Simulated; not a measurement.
# Te4Se2La2, a composed functional: a self-consistent calculation at fixed positions

Program: an electronic-structure code (development build), plane waves with its own PAW datasets. The cell is strained, with displaced atoms. It was generated, and needn't be a real material.

## Input

Lengths are in Å, energies in eV and positions fractional. Keys for the starting density, mixing and convergence are left out.

```yaml
crystal:
  lattice:
    - [4.334445, 0.029702, 0.1618]
    - [2.079402, -12.774342, -0.194217]
    - [-0.162251, -0.093307, -4.298038]
  atoms:
    - { symbol: Te, position: [0.90751, 0.148235, 0.74594] }
    - { symbol: Te, position: [0.045658, 0.860769, 0.351802] }
    - { symbol: Te, position: [0.46635, 0.879274, 0.710746] }
    - { symbol: Te, position: [0.402609, 0.130679, 0.135826] }
    - { symbol: Se, position: [0.236872, 0.403961, 0.73034] }
    - { symbol: Se, position: [0.709001, 0.563249, 0.21962] }
    - { symbol: La, position: [0.15664, 0.634174, 0.794565] }
    - { symbol: La, position: [0.828601, 0.352577, 0.238198] }
kpoints:
  mp_grid: { grid: [4, 2, 4], shift: [0.5, 0.0, 0.5] }
magnetization:
  spin_polarized: false
scf:
  occupations: { method: cold, width: 0.268 }
  lower_state_search: "off"
hamiltonian:
  pseudopotentials: { kind: paw }
  xc: { exchange: { rpw86: 0.6, pbe: 0.4 }, correlation: pbe }
basis:
  ecutwfc: 420
```

## Result

- Free energy: -51596.5760 eV per cell, -6449.5720 eV per atom (its zero depends on the PAW datasets)
- Energy extrapolated to zero smearing: -51596.5748 eV per cell
- Valence electrons: 118
- k-points at the start of the run: 16
- Spin: not polarised

Electrons near each atom are the smooth valence density's integral over a sphere (radii in Å: Te 1.40, Se 1.40, La 1.40). The spheres may overlap, only waves up to 11 Å⁻¹ are summed, and the values aren't ionic charges.

| Atom | Electrons |
|---|---|
| Te 1 | 14.19 |
| Te 2 | 14.33 |
| Te 3 | 14.31 |
| Te 4 | 14.16 |
| Se 5 | 15.17 |
| Se 6 | 15.21 |
| La 7 | 8.15 |
| La 8 | 8.25 |

Long-wave Fourier components of the smooth valence density, as the integral over the cell of the density times exp(-iG·r), in electrons:

| h k l | d, Å | Re | Im |
|---|---|---|---|
| 0 1 0 | 12.780 | 0.59 | -4.61 |
| 0 2 0 | 6.390 | 5.37 | 3.40 |
| 0 0 1 | 4.286 | 0.60 | 4.83 |
| 1 0 0 | 4.272 | 4.22 | -6.27 |
| 0 3 0 | 4.260 | -29.3 | 4.23 |
| 1 1 0 | 4.256 | -3.22 | -7.38 |
| 0 1 1 | 4.117 | 1.49 | -5.92 |
| 0 1 -1 | 4.013 | -9.24 | -13.9 |
| 1 -1 0 | 3.874 | -3.39 | -3.49 |
| 1 2 0 | 3.839 | 8.39 | 4.90 |
| 0 2 1 | 3.631 | -8.14 | -23.7 |
| 0 2 -1 | 3.492 | 11.1 | -15.9 |
| 1 -2 0 | 3.320 | -22.3 | -0.15 |
| 1 3 0 | 3.284 | -14.8 | -6.40 |

This state isn't known to be the ground state.
